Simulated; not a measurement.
# Se6Mn2Zr2, r2SCAN: a self-consistent calculation at fixed positions

Program: an electronic-structure code (development build), plane waves with its own PAW datasets. The cell is a known structure type with other elements put in, then strained and with its atoms displaced. It was generated, and needn't be a real material.

## Input

Lengths are in Å, energies in eV and positions fractional. Keys for the starting density, mixing and convergence are left out.

```yaml
crystal:
  lattice:
    - [3.882246, -0.005371, -0.008485]
    - [1.949803, -6.244518, 0.01759]
    - [0.019746, 0.03144, -8.984528]
  atoms:
    - { symbol: Se, position: [0.1066, 0.788764, 0.757632] }
    - { symbol: Se, position: [0.903522, 0.181689, 0.287251] }
    - { symbol: Mn, position: [0.9829, 0.990752, 0.010785] }
    - { symbol: Mn, position: [0.025408, 0.987567, 0.506802] }
    - { symbol: Zr, position: [0.758057, 0.54649, 0.742252] }
    - { symbol: Zr, position: [0.219931, 0.49526, 0.233351] }
    - { symbol: Se, position: [0.354247, 0.308974, 0.946797] }
    - { symbol: Se, position: [0.658148, 0.700463, 0.443371] }
    - { symbol: Se, position: [0.676502, 0.684419, 0.070027] }
    - { symbol: Se, position: [0.336594, 0.272768, 0.55072] }
kpoints:
  mp_grid: { grid: [5, 3, 2], shift: [0.0, 0.5, 0.0] }
magnetization:
  spin_polarized: false
scf:
  occupations: { method: fermi_dirac }
  lower_state_search: "off"
hamiltonian:
  pseudopotentials: { kind: paw }
  xc: r2scan
basis:
  ecutwfc: 500
```

## Result

- Free energy: -49071.3645 eV per cell, -4907.1364 eV per atom (its zero depends on the PAW datasets)
- Energy extrapolated to zero smearing: -49071.1464 eV per cell
- Valence electrons: 150
- k-points at the start of the run: 16
- Spin: not polarised

Electrons near each atom are the smooth valence density's integral over a sphere (radii in Å: Se 1.40, Mn 1.40, Zr 1.40). The spheres may overlap, only waves up to 11 Å⁻¹ are summed, and the values aren't ionic charges.

| Atom | Electrons |
|---|---|
| Se 1 | 15.38 |
| Se 2 | 15.18 |
| Mn 3 | 13.98 |
| Mn 4 | 14.33 |
| Zr 5 | 9.94 |
| Zr 6 | 9.82 |
| Se 7 | 15.03 |
| Se 8 | 15.06 |
| Se 9 | 15.16 |
| Se 10 | 15.02 |

Long-wave Fourier components of the smooth valence density, as its integral over the cell times exp(-iG·r), in electrons:

| h k l | d, Å | Re | Im |
|---|---|---|---|
| 0 0 1 | 8.984 | -2.80 | -1.96 |
| 0 1 0 | 6.242 | -0.02 | 4.40 |
| 0 1 -1 | 5.143 | 4.41 | 3.80 |
| 0 1 1 | 5.109 | -15.6 | 2.37 |
| 0 0 2 | 4.492 | 23.0 | 0.74 |
| 1 1 0 | 3.710 | 7.65 | 1.83 |
| 1 0 0 | 3.704 | 18.4 | -0.10 |
| 0 1 -2 | 3.658 | 13.0 | -6.68 |
| 0 1 2 | 3.634 | 23.1 | -3.04 |
| 1 0 1 | 3.432 | 13.7 | -0.06 |
| 1 1 1 | 3.432 | -12.0 | 7.71 |
| 1 1 -1 | 3.427 | 13.8 | 9.01 |
| 1 0 -1 | 3.417 | -16.4 | 2.28 |
| 0 2 0 | 3.121 | -20.6 | -7.47 |

This state isn't known to be the ground state.
